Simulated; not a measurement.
# Ge2Nd2, PBE: a self-consistent calculation at fixed positions

Program: an electronic-structure code (development build), plane waves with its own PAW datasets. The cell is a known structure type with other elements put in, at an estimated volume. It was generated, and needn't be a real material.

## Input

Lengths are in Å, energies in eV and positions fractional. Keys for the starting density, mixing and convergence are left out.

```yaml
crystal:
  lattice:
    - [0.0, 5.808656, 5.808656]
    - [2.904328, 0.0, 2.904328]
    - [2.904328, 2.904328, 0.0]
  atoms:
    - { symbol: Ge, position: [0.25, 0.5, 0.5] }
    - { symbol: Nd, position: [0.0, 0.0, 0.0], spin: 2.6, spin_axis: [-0.57768, -0.64358, 0.50208] }
    - { symbol: Ge, position: [0.75, 0.5, 0.5] }
    - { symbol: Nd, position: [0.5, 0.0, 0.0], spin: 2.6, spin_axis: [0.67051, -0.33956, -0.65963] }
kpoints:
  mp_grid: { grid: [3, 5, 5], shift: [0.5, 0.5, 0.5] }
magnetization:
  noncollinear: true
  spin_orbit: false
scf:
  occupations: { method: gaussian, width: 0.04 }
hamiltonian:
  pseudopotentials: { kind: paw }
  xc: pbe
basis:
  ecutwfc: 420
```

## Result

The moments were held by a constraint that the input above leaves out: spin_locking {"lock_directions": true}.

- Free energy: -23253.4960 eV per cell, -5813.3740 eV per atom (its zero depends on the PAW datasets)
- Energy extrapolated to zero smearing: -23253.4941 eV per cell
- Valence electrons: 56
- k-points at the start of the run: 24
- Spin: spinor wavefunctions
- Total spin moment of the cell: about (0.3, -3.1, -0.5) μB

Electrons near each atom are the smooth valence density's integral over a sphere (radii in Å: Ge 1.40, Nd 1.40). The spheres may overlap, only waves up to 11 Å⁻¹ are summed, and the values aren't ionic charges. The spin moments are the program's own, under a smooth weight round each atom that overlaps its neighbours', so an atom can show some of a neighbour's spin and they needn't add up to the total.

| Atom | Electrons | Spin moment (x, y, z), μB |
|---|---|---|
| Ge 1 | 13.02 | 0.00, -0.01, 0.00 |
| Nd 2 | 11.55 | -1.66, -1.85, 1.44 |
| Ge 3 | 13.02 | 0.00, -0.01, 0.00 |
| Nd 4 | 11.55 | 1.92, -0.97, -1.89 |

Long-wave Fourier components of the smooth valence density, as the integral over the cell of the density times exp(-iG·r), in electrons:

| h k l | d, Å | Re | Im |
|---|---|---|---|
| 0 0 1 | 3.354 | -5.76 | 0.00 |
| 0 1 0 | 3.354 | -5.76 | 0.00 |
| 2 0 0 | 3.354 | -5.73 | 0.00 |
| 2 1 1 | 3.354 | -5.80 | 0.00 |
| 0 1 1 | 2.904 | 31.5 | 0.00 |
| 2 0 1 | 2.904 | 31.4 | 0.00 |
| 2 1 0 | 2.904 | 31.4 | 0.00 |
| 0 1 -1 | 2.054 | 21.6 | 0.00 |
| 2 0 -1 | 2.054 | 21.6 | 0.00 |
| 2 1 2 | 2.054 | 21.6 | 0.00 |
| 2 2 1 | 2.054 | 21.6 | 0.00 |
| 2 -1 0 | 2.054 | 21.6 | 0.00 |
| 4 1 1 | 2.054 | 21.6 | 0.00 |
| 0 1 2 | 1.751 | -8.72 | 0.00 |

An open f shell has many self-consistent states, and a run often ends in a higher one.
